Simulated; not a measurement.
# Mn2As2Li2SnPd3, r2SCAN: a self-consistent calculation at fixed positions

Program: an electronic-structure code (development build), plane waves with its own PAW datasets. The cell is a stack of two films. It was generated, and needn't be a real material.

## Input

Lengths are in Å, energies in eV and positions fractional. Keys for the starting density, mixing and convergence are left out.

```yaml
crystal:
  lattice:
    - [4.277465, 0.001627, 0.004418]
    - [-0.001627, -4.252007, -0.008617]
    - [0.011485, 0.0224, 11.086331]
  atoms:
    - { symbol: Mn, position: [0.909704, 0.840857, 0.381636], spin: 4.5 }
    - { symbol: Mn, position: [0.41272, 0.34942, 0.379696], spin: -4.5 }
    - { symbol: As, position: [0.417651, 0.849497, 0.230776] }
    - { symbol: As, position: [0.918218, 0.349214, 0.524613] }
    - { symbol: Li, position: [0.916558, 0.844276, 0.077932] }
    - { symbol: Li, position: [0.413839, 0.349542, 0.077318] }
    - { symbol: Sn, position: [0.064748, 0.670982, 0.90727] }
    - { symbol: Pd, position: [0.073415, 0.17373, 0.726171], spin: 1.0 }
    - { symbol: Pd, position: [0.561022, 0.170583, 0.903593], spin: -1.0 }
    - { symbol: Pd, position: [0.574642, 0.669604, 0.729352], spin: 1.0 }
kpoints:
  mp_grid: { grid: [4, 4, 2], shift: [0.0, 0.5, 0.5] }
magnetization:
  spin_polarized: true
scf:
  occupations: { method: fermi_dirac }
hamiltonian:
  pseudopotentials: { kind: paw }
  xc: r2scan
basis:
  ecutwfc: 500
```

## Result

- Free energy: -44944.8359 eV per cell, -4494.4836 eV per atom (its zero depends on the PAW datasets)
- Energy extrapolated to zero smearing: -44944.7888 eV per cell
- Valence electrons: 134
- k-points at the start of the run: 16
- Spin: collinear
- Total spin moment of the cell: about 0.1 μB

Electrons near each atom are the smooth valence density's integral over a sphere (radii in Å: Mn 1.40, As 1.40, Li 1.40, Sn 1.40, Pd 1.40). The spheres may overlap, only waves up to 11 Å⁻¹ are summed, and the values aren't ionic charges. The spin moments are the program's own, from other spheres that don't overlap.

| Atom | Electrons | Spin moment, μB |
|---|---|---|
| Mn 1 | 13.95 | 4.16 |
| Mn 2 | 13.95 | -4.14 |
| As 3 | 14.15 | 0.01 |
| As 4 | 14.14 | 0.02 |
| Li 5 | 3.07 | 0.00 |
| Li 6 | 3.03 | 0.00 |
| Sn 7 | 12.27 | 0.00 |
| Pd 8 | 17.19 | 0.01 |
| Pd 9 | 17.26 | 0.00 |
| Pd 10 | 17.07 | 0.00 |

Long-wave Fourier components of the smooth valence density, as its integral over the cell times exp(-iG·r), in electrons:

| h k l | d, Å | Re | Im |
|---|---|---|---|
| 0 0 1 | 11.086 | -8.22 | 17.1 |
| 0 0 2 | 5.543 | -15.7 | 31.8 |
| 1 0 0 | 4.277 | -3.99 | 1.48 |
| 0 1 0 | 4.252 | 1.08 | -3.25 |
| 1 0 1 | 3.994 | -22.2 | 4.08 |
| 1 0 -1 | 3.988 | -7.07 | -15.1 |
| 0 1 -1 | 3.975 | -4.16 | 14.5 |
| 0 1 1 | 3.965 | 22.8 | 1.19 |
| 0 0 3 | 3.695 | 6.64 | -8.27 |
| 1 0 2 | 3.390 | 16.3 | 5.87 |
| 1 0 -2 | 3.383 | 18.9 | 15.2 |
| 0 1 -2 | 3.380 | -13.3 | -19.0 |
| 0 1 2 | 3.367 | -9.31 | -15.9 |
| 1 -1 0 | 3.017 | 7.53 | -0.49 |

This state isn't known to be the ground state.
